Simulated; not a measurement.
# Mg4Au4Eu4, PBE: a self-consistent calculation at fixed positions

Program: an electronic-structure code (development build), plane waves with its own PAW datasets. The cell is a known structure type with other elements put in, then strained and with its atoms displaced. It was generated, and needn't be a real material.

## Input

Lengths are in Å, energies in eV and positions fractional. Keys for the starting density, mixing and convergence are left out.

```yaml
crystal:
  lattice:
    - [8.025498, 0.08338, 0.048349]
    - [0.048696, 4.609473, 0.093579]
    - [0.055559, 0.184125, 8.966261]
  atoms:
    - { symbol: Mg, position: [0.129924, 0.261054, 0.071596] }
    - { symbol: Mg, position: [0.371643, 0.734236, 0.575244] }
    - { symbol: Mg, position: [0.657191, 0.265115, 0.410279] }
    - { symbol: Mg, position: [0.863498, 0.758556, 0.931611] }
    - { symbol: Au, position: [0.278447, 0.247397, 0.368279] }
    - { symbol: Au, position: [0.219843, 0.689546, 0.871308] }
    - { symbol: Au, position: [0.792005, 0.215327, 0.122399] }
    - { symbol: Au, position: [0.724757, 0.727968, 0.624151] }
    - { symbol: Eu, position: [0.020323, 0.309238, 0.675853] }
    - { symbol: Eu, position: [0.470781, 0.759136, 0.176237] }
    - { symbol: Eu, position: [0.523274, 0.235396, 0.833783] }
    - { symbol: Eu, position: [0.950501, 0.833296, 0.306435] }
kpoints:
  mp_grid: { grid: [3, 4, 2], shift: [0.5, 0.5, 0.0] }
magnetization:
  spin_polarized: false
scf:
  occupations: { method: fermi_dirac }
  lower_state_search: "off"
hamiltonian:
  pseudopotentials: { kind: paw }
  xc: pbe
basis:
  ecutwfc: 420
```

## Result

- Free energy: -95337.9974 eV per cell, -7944.8331 eV per atom (its zero depends on the PAW datasets)
- Energy extrapolated to zero smearing: -95336.1541 eV per cell
- Valence electrons: 184
- k-points at the start of the run: 12
- Spin: not polarised

Electrons near each atom are the smooth valence density's integral over a sphere (radii in Å: Mg 1.40, Au 1.40, Eu 1.40). The spheres may overlap, only waves up to 11 Å⁻¹ are summed, and the values aren't ionic charges.

| Atom | Electrons |
|---|---|
| Mg 1 | 8.94 |
| Mg 2 | 8.83 |
| Mg 3 | 8.88 |
| Mg 4 | 8.89 |
| Au 5 | 17.76 |
| Au 6 | 17.82 |
| Au 7 | 17.90 |
| Au 8 | 17.79 |
| Eu 9 | 14.67 |
| Eu 10 | 14.66 |
| Eu 11 | 14.66 |
| Eu 12 | 14.76 |

Long-wave Fourier components of the smooth valence density, as its integral over the cell times exp(-iG·r), in electrons:

| h k l | d, Å | Re | Im |
|---|---|---|---|
| 0 0 1 | 8.960 | 3.49 | -2.19 |
| 1 0 0 | 8.024 | 2.49 | 3.26 |
| 1 0 1 | 6.012 | 7.48 | -2.06 |
| 1 0 -1 | 5.943 | 3.01 | -0.86 |
| 0 1 0 | 4.606 | -2.34 | -1.67 |
| 0 0 2 | 4.480 | -13.5 | -0.53 |
| 0 1 1 | 4.166 | -12.7 | -17.5 |
| 1 1 0 | 4.030 | -1.17 | 5.84 |
| 0 1 -1 | 4.030 | 16.2 | 15.6 |
| 2 0 0 | 4.012 | -14.5 | 7.85 |
| 1 -1 0 | 3.959 | 2.29 | 12.4 |
| 1 0 2 | 3.931 | 28.5 | -3.25 |
| 1 0 -2 | 3.893 | -30.1 | 4.88 |
| 1 1 1 | 3.734 | 15.2 | 0.15 |

This state isn't known to be the ground state.
